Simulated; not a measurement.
# Re2BLi4, a composed functional: a self-consistent calculation at fixed positions

Program: an electronic-structure code (development build), plane waves with its own PAW datasets. The cell is a known structure type with other elements put in, at an estimated volume. It was generated, and needn't be a real material.

## Input

Lengths are in Å, energies in eV and positions fractional. Keys for the starting density, mixing and convergence are left out.

```yaml
crystal:
  lattice:
    - [4.312925, 0.0, 0.0]
    - [-2.156463, 3.73511, 0.0]
    - [-2.156463, 1.245037, 5.9048]
  atoms:
    - { symbol: Re, position: [0.40695, 0.59305, 0.22085] }
    - { symbol: Re, position: [0.26645, 0.73355, 0.79935] }
    - { symbol: B, position: [0.1244, 0.8756, 0.3732] }
    - { symbol: Li, position: [0.836, 0.164, 0.508] }
    - { symbol: Li, position: [0.7006, 0.2994, 0.1018] }
    - { symbol: Li, position: [0.9967, 0.0033, 0.9901] }
    - { symbol: Li, position: [0.541, 0.459, 0.623] }
kpoints:
  mp_grid: { grid: [5, 5, 3], shift: [0.0, 0.0, 0.5] }
magnetization:
  spin_polarized: false
scf:
  occupations: { method: fermi_dirac }
  lower_state_search: "off"
hamiltonian:
  pseudopotentials: { kind: paw }
  xc: { exchange: { pbe: 0.52, b88: 0.48 }, correlation: pbe }
basis:
  ecutwfc: 420
```

## Result

- Free energy: -22743.5130 eV per cell, -3249.0733 eV per atom (its zero depends on the PAW datasets)
- Energy extrapolated to zero smearing: -22743.4310 eV per cell
- Valence electrons: 45
- k-points at the start of the run: 24
- Spin: not polarised

Electrons near each atom are the smooth valence density's integral over a sphere (radii in Å: Re 1.40, B 1.15, Li 1.40). The spheres may overlap, only waves up to 11 Å⁻¹ are summed, and the values aren't ionic charges.

| Atom | Electrons |
|---|---|
| Re 1 | 13.52 |
| Re 2 | 13.43 |
| B 3 | 2.38 |
| Li 4 | 2.88 |
| Li 5 | 3.10 |
| Li 6 | 3.18 |
| Li 7 | 3.16 |

Long-wave Fourier components of the smooth valence density, as its integral over the cell times exp(-iG·r), in electrons:

| h k l | d, Å | Re | Im |
|---|---|---|---|
| 0 0 1 | 5.905 | 4.79 | -1.57 |
| 1 0 0 | 3.655 | -7.43 | -12.1 |
| 0 1 0 | 3.655 | -7.43 | 12.1 |
| 1 -1 -1 | 3.655 | -7.43 | 12.1 |
| 0 1 1 | 3.442 | -4.27 | 8.62 |
| 1 0 -1 | 3.442 | -4.27 | -8.62 |
| 1 -1 0 | 3.442 | -4.27 | 8.63 |
| 0 0 2 | 2.952 | -9.65 | -0.50 |
| 0 1 -1 | 2.855 | 2.75 | -1.16 |
| 1 0 1 | 2.855 | 2.75 | 1.16 |
| 1 -1 -2 | 2.855 | 2.75 | -1.16 |
| 0 1 2 | 2.571 | 2.83 | -6.29 |
| 1 0 -2 | 2.571 | 2.83 | 6.29 |
| 1 -1 1 | 2.571 | 2.83 | -6.29 |

This state isn't known to be the ground state.
